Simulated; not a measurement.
# CeFe5, a composed functional: a self-consistent calculation at fixed positions

Program: an electronic-structure code (development build), plane waves with its own PAW datasets. The cell matches entry 1524975 of the Crystallography Open Database, at 1.013 times its volume per atom.

## Input

Lengths are in Å, energies in eV and positions fractional. Keys for the starting density, mixing and convergence are left out.

```yaml
crystal:
  lattice:
    - [2.440294, 4.22671, 0.0]
    - [-2.440294, 4.22671, 0.0]
    - [0.0, 0.0, 4.016946]
  atoms:
    - { symbol: Ce, position: [0.0, 0.0, 0.0], spin: -1.0 }
    - { symbol: Fe, position: [0.3333, 0.3334, 0.0], spin: -4.0 }
    - { symbol: Fe, position: [0.6666, 0.6667, 0.0], spin: 4.0 }
    - { symbol: Fe, position: [0.5, 0.5, 0.5], spin: 4.0 }
    - { symbol: Fe, position: [0.5, 0.0, 0.5], spin: 4.0 }
    - { symbol: Fe, position: [0.0, 0.5, 0.5], spin: 4.0 }
kpoints:
  mp_grid: { grid: [4, 4, 5], shift: [0, 0, 0] }
magnetization:
  spin_polarized: true
scf:
  occupations: { method: fermi_dirac, width: 0.0351 }
hamiltonian:
  pseudopotentials: { kind: paw }
  xc:
    exchange: pbe
    correlation: pbe
    exx: { coeff: 0.14, omega: 0.112 }
basis:
  ecutwfc: 420
```

## Result

- Free energy: -28974.1817 eV per cell, -4829.0303 eV per atom (its zero depends on the PAW datasets)
- Energy extrapolated to zero smearing: -28974.1743 eV per cell
- Valence electrons: 92
- k-points at the start of the run: 30
- Spin: collinear
- Total spin moment of the cell: about 11.2 μB

Electrons near each atom are the smooth valence density's integral over a sphere (radii in Å: Ce 1.40, Fe 1.40). The spheres may overlap, only waves up to 11 Å⁻¹ are summed, and the values aren't ionic charges. The spin moments are the program's own, from other spheres that don't overlap.

| Atom | Electrons | Spin moment, μB |
|---|---|---|
| Ce 1 | 9.48 | -0.89 |
| Fe 2 | 16.07 | 2.62 |
| Fe 3 | 16.07 | 2.62 |
| Fe 4 | 16.07 | 2.69 |
| Fe 5 | 16.07 | 2.69 |
| Fe 6 | 16.07 | 2.69 |

Long-wave Fourier components of the smooth valence density, as its integral over the cell times exp(-iG·r), in electrons:

| h k l | d, Å | Re | Im |
|---|---|---|---|
| 0 1 0 | 4.227 | -19.6 | 0.00 |
| 1 0 0 | 4.227 | -19.6 | 0.00 |
| 1 1 0 | 4.227 | -19.6 | 0.00 |
| 0 0 1 | 4.017 | -6.34 | 0.00 |
| 0 1 1 | 2.912 | 4.28 | 0.00 |
| 0 1 -1 | 2.912 | 4.28 | 0.00 |
| 1 0 1 | 2.912 | 4.28 | 0.00 |
| 1 0 -1 | 2.912 | 4.28 | 0.00 |
| 1 1 1 | 2.912 | 4.29 | 0.00 |
| 1 1 -1 | 2.912 | 4.29 | 0.00 |
| 1 -1 0 | 2.440 | 12.9 | 0.01 |
| 1 2 0 | 2.440 | 12.9 | -0.01 |
| 2 1 0 | 2.440 | 12.9 | 0.01 |
| 0 2 0 | 2.113 | 19.3 | 0.01 |

This state isn't known to be the ground state. An open f shell has many self-consistent states, and a run often ends in a higher one.
